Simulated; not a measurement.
# Ir4Si4, r2SCAN: a self-consistent calculation at fixed positions

Program: an electronic-structure code (development build), plane waves with its own PAW datasets. The cell is a known structure type with other elements put in, at an estimated volume. It was generated, and needn't be a real material.

## Input

Lengths are in Å, energies in eV and positions fractional. Keys for the starting density, mixing and convergence are left out.

```yaml
crystal:
  lattice:
    - [5.41973166, 0.0, 0.0]
    - [0.0, 3.48954408, 0.0]
    - [0.0, 0.0, 5.87444839]
  atoms:
    - { symbol: Ir, position: [0.00785, 0.25, 0.18731] }
    - { symbol: Ir, position: [0.49215, 0.75, 0.68731] }
    - { symbol: Ir, position: [0.50785, 0.25, 0.31269] }
    - { symbol: Ir, position: [0.99215, 0.75, 0.81269] }
    - { symbol: Si, position: [0.32152, 0.75, 0.08166] }
    - { symbol: Si, position: [0.17848, 0.25, 0.58166] }
    - { symbol: Si, position: [0.82152, 0.75, 0.41834] }
    - { symbol: Si, position: [0.67848, 0.25, 0.91834] }
kpoints:
  mp_grid: { grid: [4, 5, 3], shift: [0.5, 0.5, 0.5] }
magnetization:
  spin_polarized: false
scf:
  occupations: { method: gaussian, width: 0.0893 }
  lower_state_search: "off"
hamiltonian:
  pseudopotentials: { kind: paw }
  xc: r2scan
basis:
  ecutwfc: 500
```

## Result

- Free energy: -50356.5419 eV per cell, -6294.5677 eV per atom (its zero depends on the PAW datasets)
- Energy extrapolated to zero smearing: -50356.5328 eV per cell
- Valence electrons: 84
- k-points at the start of the run: 12
- Spin: not polarised

Electrons near each atom are the smooth valence density's integral over a sphere (radii in Å: Ir 1.40, Si 1.40). The spheres may overlap, only waves up to 11 Å⁻¹ are summed, and the values aren't ionic charges.

| Atom | Electrons |
|---|---|
| Ir 1 | 16.45 |
| Ir 2 | 16.45 |
| Ir 3 | 16.45 |
| Ir 4 | 16.45 |
| Si 5 | 4.01 |
| Si 6 | 4.01 |
| Si 7 | 4.01 |
| Si 8 | 4.01 |

Long-wave Fourier components of the smooth valence density, as its integral over the cell times exp(-iG·r), in electrons:

| h k l | d, Å | Re | Im |
|---|---|---|---|
| 1 0 1 | 3.983 | 16.1 | 0.00 |
| 1 0 -1 | 3.983 | 16.1 | 0.00 |
| 0 1 1 | 3.000 | -34.8 | 0.00 |
| 0 1 -1 | 3.000 | 34.8 | 0.00 |
| 0 0 2 | 2.937 | -25.6 | 0.00 |
| 2 0 0 | 2.710 | 33.9 | 0.00 |
| 1 1 1 | 2.625 | 1.42 | 0.00 |
| 1 1 -1 | 2.625 | 1.42 | 0.00 |
| 1 -1 1 | 2.625 | -1.42 | 0.00 |
| 1 -1 -1 | 2.625 | -1.42 | 0.00 |
| 1 0 2 | 2.582 | -2.94 | 0.00 |
| 1 0 -2 | 2.582 | 2.94 | 0.00 |
| 2 0 1 | 2.461 | -2.11 | 0.00 |
| 2 0 -1 | 2.461 | 2.11 | 0.00 |

This state isn't known to be the ground state.
